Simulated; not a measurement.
# Au2MnN3, PBE: a self-consistent calculation at fixed positions

Program: an electronic-structure code (development build), plane waves with its own PAW datasets. The cell is a known structure type with other elements put in, at an estimated volume. It was generated, and needn't be a real material.

## Input

Lengths are in Å, energies in eV and positions fractional. Keys for the starting density, mixing and convergence are left out.

```yaml
crystal:
  lattice:
    - [0.0, 3.129982, 0.0]
    - [3.407532, 0.0, 0.0]
    - [1.703766, 1.564991, -5.661183]
  atoms:
    - { symbol: Au, position: [0.35332, 0.35332, 0.29336] }
    - { symbol: Au, position: [0.64668, 0.64668, 0.70664] }
    - { symbol: Mn, position: [0.0, 0.0, 0.0] }
    - { symbol: "N", position: [0.0, 0.5, 0.0] }
    - { symbol: "N", position: [0.1638, 0.1638, 0.6724] }
    - { symbol: "N", position: [0.8362, 0.8362, 0.3276] }
kpoints:
  mp_grid: { grid: [6, 6, 3], shift: [0.0, 0.5, 0.0] }
magnetization:
  spin_polarized: false
scf:
  occupations: { method: methfessel_paxton, width: 0.0864 }
  lower_state_search: "off"
hamiltonian:
  pseudopotentials: { kind: paw }
  xc: pbe
basis:
  ecutwfc: 420
```

## Result

- Free energy: -31340.1859 eV per cell, -5223.3643 eV per atom (its zero depends on the PAW datasets)
- Energy extrapolated to zero smearing: -31340.1860 eV per cell
- Valence electrons: 68
- k-points at the start of the run: 54
- Spin: not polarised

Electrons near each atom are the smooth valence density's integral over a sphere (radii in Å: Au 1.40, Mn 1.40, N 1.02). The spheres may overlap, only waves up to 11 Å⁻¹ are summed, and the values aren't ionic charges.

| Atom | Electrons |
|---|---|
| Au 1 | 18.06 |
| Au 2 | 18.06 |
| Mn 3 | 16.82 |
| N 4 | 5.27 |
| N 5 | 4.83 |
| N 6 | 4.83 |

Long-wave Fourier components of the smooth valence density, as its integral over the cell times exp(-iG·r), in electrons:

| h k l | d, Å | Re | Im |
|---|---|---|---|
| 0 0 1 | 5.661 | 4.79 | 0.00 |
| 0 1 0 | 3.263 | -4.11 | 0.00 |
| 0 1 1 | 3.263 | -4.11 | 0.00 |
| 1 0 0 | 3.017 | 3.08 | 0.00 |
| 1 0 1 | 3.017 | 3.08 | 0.00 |
| 0 0 2 | 2.831 | -9.27 | 0.00 |
| 0 1 2 | 2.529 | 19.0 | 0.00 |
| 0 1 -1 | 2.529 | 19.0 | 0.00 |
| 1 0 2 | 2.409 | 23.5 | 0.00 |
| 1 0 -1 | 2.409 | 23.5 | 0.00 |
| 1 1 1 | 2.305 | 28.5 | 0.00 |
| 1 -1 0 | 2.305 | 28.5 | 0.00 |
| 1 1 0 | 2.135 | -0.69 | 0.00 |
| 1 1 2 | 2.135 | -0.68 | 0.00 |

This state isn't known to be the ground state.
